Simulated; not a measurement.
# Tl4S4, PBE with spin-orbit coupling: a self-consistent calculation at fixed positions

Program: an electronic-structure code (development build), plane waves with its own PAW datasets. The cell is strained, with displaced atoms. It was generated, and needn't be a real material.

## Input

Lengths are in Å, energies in eV and positions fractional. Keys for the starting density, mixing and convergence are left out.

```yaml
crystal:
  lattice:
    - [-3.919389, 3.971826, 3.371742]
    - [3.934733, -3.922142, 3.332423]
    - [3.905538, 3.908291, -3.314854]
  atoms:
    - { symbol: Tl, position: [0.745289, 0.243978, 0.49178] }
    - { symbol: Tl, position: [0.231343, 0.736603, 0.500185] }
    - { symbol: Tl, position: [0.257838, 0.246917, 0.009252] }
    - { symbol: Tl, position: [0.74362, 0.75721, 0.015283] }
    - { symbol: S, position: [0.682541, 0.193161, 0.861288] }
    - { symbol: S, position: [0.185872, 0.331259, 0.509973] }
    - { symbol: S, position: [0.316152, 0.812895, 0.136424] }
    - { symbol: S, position: [0.805718, 0.663931, 0.512052] }
kpoints:
  mp_grid: { grid: [4, 4, 3], shift: [0.5, 0.5, 0.0] }
magnetization:
  noncollinear: true
  spin_orbit: true
scf:
  occupations: { method: fermi_dirac, width: 0.0512 }
hamiltonian:
  pseudopotentials: { kind: paw_fr }
  xc: pbe
basis:
  ecutwfc: 420
```

## Result

- Free energy: -49529.2323 eV per cell, -6191.1540 eV per atom (its zero depends on the PAW datasets)
- Energy extrapolated to zero smearing: -49529.2319 eV per cell
- Valence electrons: 76
- k-points at the start of the run: 24
- Spin: spinor wavefunctions, with every site's spin moment under 0.01 μB

Electrons near each atom are the smooth valence density's integral over a sphere (radii in Å: Tl 1.40, S 1.32). The spheres may overlap, only waves up to 11 Å⁻¹ are summed, and the values aren't ionic charges.

| Atom | Electrons |
|---|---|
| Tl 1 | 11.32 |
| Tl 2 | 11.28 |
| Tl 3 | 11.16 |
| Tl 4 | 11.16 |
| S 5 | 5.15 |
| S 6 | 5.20 |
| S 7 | 5.16 |
| S 8 | 5.20 |

Long-wave Fourier components of the smooth valence density, as its integral over the cell times exp(-iG·r), in electrons:

| h k l | d, Å | Re | Im |
|---|---|---|---|
| 1 -1 0 | 5.568 | -3.61 | -0.24 |
| 0 0 1 | 5.548 | -3.26 | -1.42 |
| 1 0 0 | 5.143 | -0.40 | 0.16 |
| 0 1 0 | 5.107 | -1.03 | -0.18 |
| 1 0 -1 | 5.084 | -2.03 | -0.48 |
| 0 1 -1 | 5.069 | 1.58 | 0.55 |
| 1 -1 1 | 3.940 | 25.6 | -0.43 |
| 1 -1 -1 | 3.920 | 24.9 | 0.83 |
| 1 1 -1 | 3.352 | -18.0 | -2.02 |
| 2 -1 0 | 3.135 | 5.30 | 0.19 |
| 1 0 1 | 3.133 | -8.17 | 0.04 |
| 0 1 1 | 3.119 | 8.81 | -0.29 |
| 2 -1 -1 | 3.116 | -8.24 | -0.71 |
| 1 -2 0 | 3.110 | -5.79 | -0.03 |

This state isn't known to be the ground state.
